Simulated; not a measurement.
# Cl6Rb2LiEu, PBE: a self-consistent calculation at fixed positions

Program: an electronic-structure code (development build), plane waves with its own PAW datasets. The cell is a known structure type with other elements put in, at an estimated volume. It was generated, and needn't be a real material.

## Input

Lengths are in Å, energies in eV and positions fractional. Keys for the starting density, mixing and convergence are left out.

```yaml
crystal:
  lattice:
    - [0.0, 5.34923184, 5.34923184]
    - [5.34923184, 0.0, 5.34923184]
    - [5.34923184, 5.34923184, 0.0]
  atoms:
    - { symbol: Cl, position: [0.75, 0.25, 0.25] }
    - { symbol: Cl, position: [0.25, 0.75, 0.25] }
    - { symbol: Cl, position: [0.25, 0.75, 0.75] }
    - { symbol: Cl, position: [0.75, 0.25, 0.75] }
    - { symbol: Cl, position: [0.25, 0.25, 0.75] }
    - { symbol: Cl, position: [0.75, 0.75, 0.25] }
    - { symbol: Rb, position: [0.25, 0.25, 0.25] }
    - { symbol: Rb, position: [0.75, 0.75, 0.75] }
    - { symbol: Li, position: [0.5, 0.5, 0.5] }
    - { symbol: Eu, position: [0.0, 0.0, 0.0] }
kpoints:
  mp_grid: { grid: [3, 3, 3], shift: [0.0, 0.0, 0.0] }
magnetization:
  spin_polarized: true
scf:
  occupations: { method: cold, width: 0.0493 }
hamiltonian:
  pseudopotentials: { kind: paw }
  xc: pbe
basis:
  ecutwfc: 420
```

## Result

- Free energy: -22002.4012 eV per cell, -2200.2401 eV per atom (its zero depends on the PAW datasets)
- Energy extrapolated to zero smearing: -22002.3999 eV per cell
- Valence electrons: 80
- k-points at the start of the run: 14 (the crystal's symmetry wasn't imposed)
- Spin: collinear
- Total spin moment of the cell: about 6.0 μB

Electrons near each atom are the smooth valence density's integral over a sphere (radii in Å: Cl 1.28, Rb 1.40, Li 1.40, Eu 1.40). The spheres may overlap, only waves up to 11 Å⁻¹ are summed, and the values aren't ionic charges. The spin moments are the program's own, from other spheres that don't overlap.

| Atom | Electrons | Spin moment, μB |
|---|---|---|
| Cl 1 | 6.23 | -0.04 |
| Cl 2 | 6.22 | -0.04 |
| Cl 3 | 6.23 | -0.04 |
| Cl 4 | 6.22 | -0.04 |
| Cl 5 | 6.22 | -0.04 |
| Cl 6 | 6.22 | -0.04 |
| Rb 7 | 7.42 | 0.00 |
| Rb 8 | 7.42 | 0.00 |
| Li 9 | 2.43 | 0.00 |
| Eu 10 | 14.70 | 6.16 |

Long-wave Fourier components of the smooth valence density, as its integral over the cell times exp(-iG·r), in electrons:

| h k l | d, Å | Re | Im |
|---|---|---|---|
| 0 0 1 | 6.177 | 11.8 | 0.00 |
| 0 1 0 | 6.177 | 11.8 | 0.00 |
| 1 0 0 | 6.177 | 11.8 | 0.00 |
| 1 1 1 | 6.177 | 11.8 | 0.00 |
| 0 1 1 | 5.349 | 14.0 | 0.00 |
| 1 0 1 | 5.349 | 14.0 | 0.00 |
| 1 1 0 | 5.349 | 14.0 | 0.00 |
| 1 2 1 | 3.783 | 14.7 | 0.00 |
| 2 1 1 | 3.783 | 14.7 | 0.00 |
| 0 1 -1 | 3.783 | 14.7 | 0.00 |
| 1 0 -1 | 3.783 | 14.7 | 0.00 |
| 1 1 2 | 3.783 | 14.7 | 0.00 |
| 1 -1 0 | 3.783 | 14.7 | 0.00 |
| 0 1 2 | 3.226 | 8.33 | 0.00 |

This state isn't known to be the ground state.
